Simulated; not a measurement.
# CuAlF5, r2SCAN +U: a self-consistent calculation at fixed positions

Program: an electronic-structure code (development build), plane waves with its own PAW datasets. The cell is a known structure type with other elements put in, at an estimated volume. It was generated, and needn't be a real material.

## Input

Lengths are in Å, energies in eV and positions fractional. Keys for the starting density, mixing and convergence are left out.

```yaml
crystal:
  lattice:
    - [0.0, 0.0, 3.584937]
    - [3.74320363, -3.12550866, 1.792469]
    - [3.74320363, 3.12550866, -1.792469]
  atoms:
    - { symbol: Cu, position: [0.0, 0.0, 0.0] }
    - { symbol: Al, position: [0.0, 0.5, 0.5] }
    - { symbol: F, position: [0.0, 0.742, 0.742] }
    - { symbol: F, position: [0.0, 0.258, 0.258] }
    - { symbol: F, position: [0.5, 0.5, 0.5] }
    - { symbol: F, position: [0.709, 0.791, 0.209] }
    - { symbol: F, position: [0.291, 0.209, 0.791] }
kpoints:
  mp_grid: { grid: [6, 4, 4], shift: [0.0, 0.5, 0.5] }
magnetization:
  spin_polarized: true
scf:
  occupations: { method: methfessel_paxton, width: 0.036 }
hamiltonian:
  pseudopotentials: { kind: paw }
  xc: r2scan
  hubbard:
    projectors: all-electron-ortho-atomic
    sites: [{ species: Cu, l: d, u_eff: 3.99 }]
basis:
  ecutwfc: 500
```

## Result

- Free energy: -11226.0367 eV per cell, -1603.7195 eV per atom (its zero depends on the PAW datasets)
- Energy extrapolated to zero smearing: -11226.0367 eV per cell
- Valence electrons: 57
- k-points at the start of the run: 32
- Spin: collinear
- Total spin moment of the cell: about 1.0 μB

Electrons near each atom are the smooth valence density's integral over a sphere (radii in Å: Cu 1.40, Al 1.40, F 0.96). The spheres may overlap, only waves up to 11 Å⁻¹ are summed, and the values aren't ionic charges. The spin moments are the program's own, from other spheres that don't overlap.

| Atom | Electrons | Spin moment, μB |
|---|---|---|
| Cu 1 | 18.19 | 0.85 |
| Al 2 | 4.57 | 0.00 |
| F 3 | 6.79 | 0.03 |
| F 4 | 6.79 | 0.03 |
| F 5 | 6.86 | 0.00 |
| F 6 | 6.78 | 0.02 |
| F 7 | 6.78 | 0.02 |

Eigenvalues of the Hubbard occupation matrices (spin up; spin down):

- Cu 1 3d: 0.99 0.99 0.99 0.99 1.00; 0.14 0.99 0.99 1.00 1.00

Long-wave Fourier components of the smooth valence density, as its integral over the cell times exp(-iG·r), in electrons:

| h k l | d, Å | Re | Im |
|---|---|---|---|
| 0 1 0 | 4.798 | 11.5 | 0.00 |
| 0 0 1 | 4.798 | 11.5 | 0.00 |
| 0 1 1 | 3.743 | 22.2 | 0.00 |
| 1 0 -1 | 3.233 | 7.92 | 0.00 |
| 1 1 0 | 3.233 | 7.92 | 0.00 |
| 0 1 -1 | 3.126 | 22.0 | 0.00 |
| 1 0 0 | 3.110 | 17.7 | 0.00 |
| 1 1 -1 | 3.110 | 17.7 | 0.00 |
| 0 2 0 | 2.399 | -0.10 | 0.00 |
| 0 0 2 | 2.399 | -0.10 | 0.00 |
| 1 1 1 | 2.392 | -3.73 | 0.00 |
| 1 2 0 | 2.392 | -3.73 | 0.00 |
| 1 -1 -1 | 2.392 | -3.73 | 0.00 |
| 1 0 -2 | 2.392 | -3.73 | 0.00 |

This state isn't known to be the ground state.
